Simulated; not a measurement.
# Be2Tl2, PBE: a self-consistent calculation at fixed positions

Program: an electronic-structure code (development build), plane waves with its own PAW datasets. The cell is a known structure type with other elements put in, at an estimated volume. It was generated, and needn't be a real material.

## Input

Lengths are in Å, energies in eV and positions fractional. Keys for the starting density, mixing and convergence are left out.

```yaml
crystal:
  lattice:
    - [1.755251, 3.040197, 0.0]
    - [-3.510515, 0.0, 0.0]
    - [0.0, 0.0, 9.338793]
  atoms:
    - { symbol: Be, position: [0.66667, 0.33334, 0.25] }
    - { symbol: Be, position: [0.33333, 0.66667, 0.75] }
    - { symbol: Tl, position: [0.66667, 0.33334, 0.75] }
    - { symbol: Tl, position: [0.33333, 0.66667, 0.25] }
kpoints:
  mp_grid: { grid: [6, 6, 2], shift: [0.0, 0.0, 0.5] }
magnetization:
  spin_polarized: false
scf:
  occupations: { method: cold, width: 0.0494 }
  lower_state_search: "off"
hamiltonian:
  pseudopotentials: { kind: paw }
  xc: pbe
basis:
  ecutwfc: 420
```

## Result

- Free energy: -23064.8279 eV per cell, -5766.2070 eV per atom (its zero depends on the PAW datasets)
- Energy extrapolated to zero smearing: -23064.8285 eV per cell
- Valence electrons: 30
- k-points at the start of the run: 7
- Spin: not polarised

Electrons near each atom are the smooth valence density's integral over a sphere (radii in Å: Be 1.31, Tl 1.40). The spheres may overlap, only waves up to 11 Å⁻¹ are summed, and the values aren't ionic charges.

| Atom | Electrons |
|---|---|
| Be 1 | 3.08 |
| Be 2 | 3.08 |
| Tl 3 | 11.80 |
| Tl 4 | 11.80 |

Long-wave Fourier components of the smooth valence density, as its integral over the cell times exp(-iG·r), in electrons:

| h k l | d, Å | Re | Im |
|---|---|---|---|
| 0 0 2 | 4.669 | -22.0 | 0.00 |
| 1 -1 0 | 3.040 | -7.43 | 0.00 |
| 0 1 0 | 3.040 | -7.43 | 0.00 |
| 1 0 0 | 3.040 | -7.43 | 0.00 |
| 0 1 1 | 2.891 | 10.4 | 0.00 |
| 0 1 -1 | 2.891 | -10.4 | 0.00 |
| 1 -1 1 | 2.891 | 10.4 | 0.00 |
| 1 -1 -1 | 2.891 | -10.4 | 0.00 |
| 1 0 1 | 2.891 | -10.4 | 0.00 |
| 1 0 -1 | 2.891 | 10.4 | 0.00 |
| 0 1 2 | 2.548 | 5.95 | 0.00 |
| 0 1 -2 | 2.548 | 5.95 | 0.00 |
| 1 -1 2 | 2.548 | 5.95 | 0.00 |
| 1 -1 -2 | 2.548 | 5.95 | 0.00 |

This state isn't known to be the ground state.
